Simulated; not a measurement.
# YKS2, PBE: a self-consistent calculation at fixed positions

Program: an electronic-structure code (development build), plane waves with its own PAW datasets. The cell is a known structure type with other elements put in, at an estimated volume. It was generated, and needn't be a real material.

## Input

Lengths are in Å, energies in eV and positions fractional. Keys for the starting density, mixing and convergence are left out.

```yaml
crystal:
  lattice:
    - [4.218363, 0.0, 0.0]
    - [-2.109181, 3.653213, 0.0]
    - [-2.109181, 1.217738, 7.053679]
  atoms:
    - { symbol: "Y", position: [0.5, 0.5, 0.5] }
    - { symbol: K, position: [0.0, 0.0, 0.0] }
    - { symbol: S, position: [0.2426, 0.7574, 0.7278] }
    - { symbol: S, position: [0.7574, 0.2426, 0.2722] }
kpoints:
  mp_grid: { grid: [5, 5, 3], shift: [0.5, 0.5, 0.5] }
magnetization:
  spin_polarized: false
scf:
  occupations: { method: fermi_dirac, width: 0.0646 }
  lower_state_search: "off"
hamiltonian:
  pseudopotentials: { kind: paw }
  xc: pbe
basis:
  ecutwfc: 420
```

## Result

- Free energy: -7197.8568 eV per cell, -1799.4642 eV per atom (its zero depends on the PAW datasets)
- Energy extrapolated to zero smearing: -7197.8568 eV per cell
- Valence electrons: 32
- k-points at the start of the run: 24
- Spin: not polarised

Electrons near each atom are the smooth valence density's integral over a sphere (radii in Å: Y 1.40, K 1.40, S 1.32). The spheres may overlap, only waves up to 11 Å⁻¹ are summed, and the values aren't ionic charges.

| Atom | Electrons |
|---|---|
| Y 1 | 8.64 |
| K 2 | 7.88 |
| S 3 | 5.31 |
| S 4 | 5.31 |

Long-wave Fourier components of the smooth valence density, as its integral over the cell times exp(-iG·r), in electrons:

| h k l | d, Å | Re | Im |
|---|---|---|---|
| 0 0 1 | 7.054 | -2.81 | 0.00 |
| 0 0 2 | 3.527 | 5.31 | 0.00 |
| 1 0 -1 | 3.453 | 5.00 | 0.00 |
| 0 1 1 | 3.453 | 5.00 | 0.00 |
| 1 -1 0 | 3.453 | 5.01 | 0.00 |
| 0 1 -1 | 3.006 | 15.6 | 0.00 |
| 1 0 1 | 3.006 | 15.6 | 0.00 |
| 1 -1 -2 | 3.006 | 15.6 | 0.00 |
| 0 1 2 | 2.765 | 1.04 | 0.00 |
| 1 0 -2 | 2.765 | 1.04 | 0.00 |
| 1 -1 1 | 2.765 | 1.04 | 0.00 |
| 0 0 3 | 2.351 | 1.29 | 0.00 |
| 0 1 -2 | 2.329 | -0.95 | 0.00 |
| 1 0 2 | 2.329 | -0.95 | 0.00 |

This state isn't known to be the ground state.
